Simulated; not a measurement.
# Tl2Au2Si2Se6, a composed functional: a self-consistent calculation at fixed positions

Program: an electronic-structure code (development build), plane waves with its own PAW datasets. The cell is a known structure type with other elements put in, at an estimated volume. It was generated, and needn't be a real material.

## Input

Lengths are in Å, energies in eV and positions fractional. Keys for the starting density, mixing and convergence are left out.

```yaml
crystal:
  lattice:
    - [5.995807, 3.511027, 0.0]
    - [5.995807, -3.511027, 0.0]
    - [-1.897345, -3.511027, -7.048089]
  atoms:
    - { symbol: Tl, position: [0.0527, 0.28499, 0.76771] }
    - { symbol: Tl, position: [0.9473, 0.71501, 0.23229] }
    - { symbol: Au, position: [0.2386, 0.7614, 0.0] }
    - { symbol: Au, position: [0.7614, 0.2386, 0.0] }
    - { symbol: Si, position: [0.3787, 0.0303, 0.3484] }
    - { symbol: Si, position: [0.6213, 0.9697, 0.6516] }
    - { symbol: Se, position: [0.42261, 0.2355, 0.18711] }
    - { symbol: Se, position: [0.57739, 0.7645, 0.81289] }
    - { symbol: Se, position: [0.99352, 0.80697, 0.67271] }
    - { symbol: Se, position: [0.52032, 0.67919, 0.32729] }
    - { symbol: Se, position: [0.00648, 0.19303, 0.32729] }
    - { symbol: Se, position: [0.47968, 0.32081, 0.67271] }
kpoints:
  mp_grid: { grid: [4, 3, 3], shift: [0.0, 0.0, 0.5] }
magnetization:
  spin_polarized: false
scf:
  occupations: { method: fermi_dirac }
  lower_state_search: "off"
hamiltonian:
  pseudopotentials: { kind: paw }
  xc: { exchange: { pbe: 0.76, rpbe: 0.24 }, correlation: pbesol }
basis:
  ecutwfc: 420
```

## Result

- Free energy: -83405.8731 eV per cell, -6950.4894 eV per atom (its zero depends on the PAW datasets)
- Energy extrapolated to zero smearing: -83405.7484 eV per cell
- Valence electrons: 168
- k-points at the start of the run: 19
- Spin: not polarised

Electrons near each atom are the smooth valence density's integral over a sphere (radii in Å: Tl 1.40, Au 1.40, Si 1.40, Se 1.40). The spheres may overlap, only waves up to 11 Å⁻¹ are summed, and the values aren't ionic charges.

| Atom | Electrons |
|---|---|
| Tl 1 | 11.14 |
| Tl 2 | 11.14 |
| Au 3 | 17.93 |
| Au 4 | 17.93 |
| Si 5 | 4.25 |
| Si 6 | 4.25 |
| Se 7 | 15.10 |
| Se 8 | 15.10 |
| Se 9 | 15.23 |
| Se 10 | 15.23 |
| Se 11 | 15.23 |
| Se 12 | 15.23 |

Long-wave Fourier components of the smooth valence density, as its integral over the cell times exp(-iG·r), in electrons:

| h k l | d, Å | Re | Im |
|---|---|---|---|
| 0 0 1 | 7.048 | 17.2 | 0.00 |
| 0 1 0 | 5.814 | 3.57 | 0.00 |
| 1 0 -1 | 5.814 | 3.57 | 0.00 |
| 1 1 0 | 5.790 | 19.3 | 0.00 |
| 0 1 1 | 5.274 | -6.49 | 0.00 |
| 1 0 0 | 5.274 | -6.49 | 0.00 |
| 1 1 -1 | 5.183 | 29.3 | 0.00 |
| 1 1 1 | 3.994 | 7.01 | 0.00 |
| 1 0 -2 | 3.969 | 8.83 | 0.00 |
| 0 1 -1 | 3.969 | 8.83 | 0.00 |
| 0 0 2 | 3.524 | -33.8 | 0.00 |
| 1 -1 -1 | 3.511 | -30.7 | 0.00 |
| 0 1 2 | 3.480 | -8.31 | 0.00 |
| 1 0 1 | 3.480 | -8.31 | 0.00 |

This state isn't known to be the ground state.
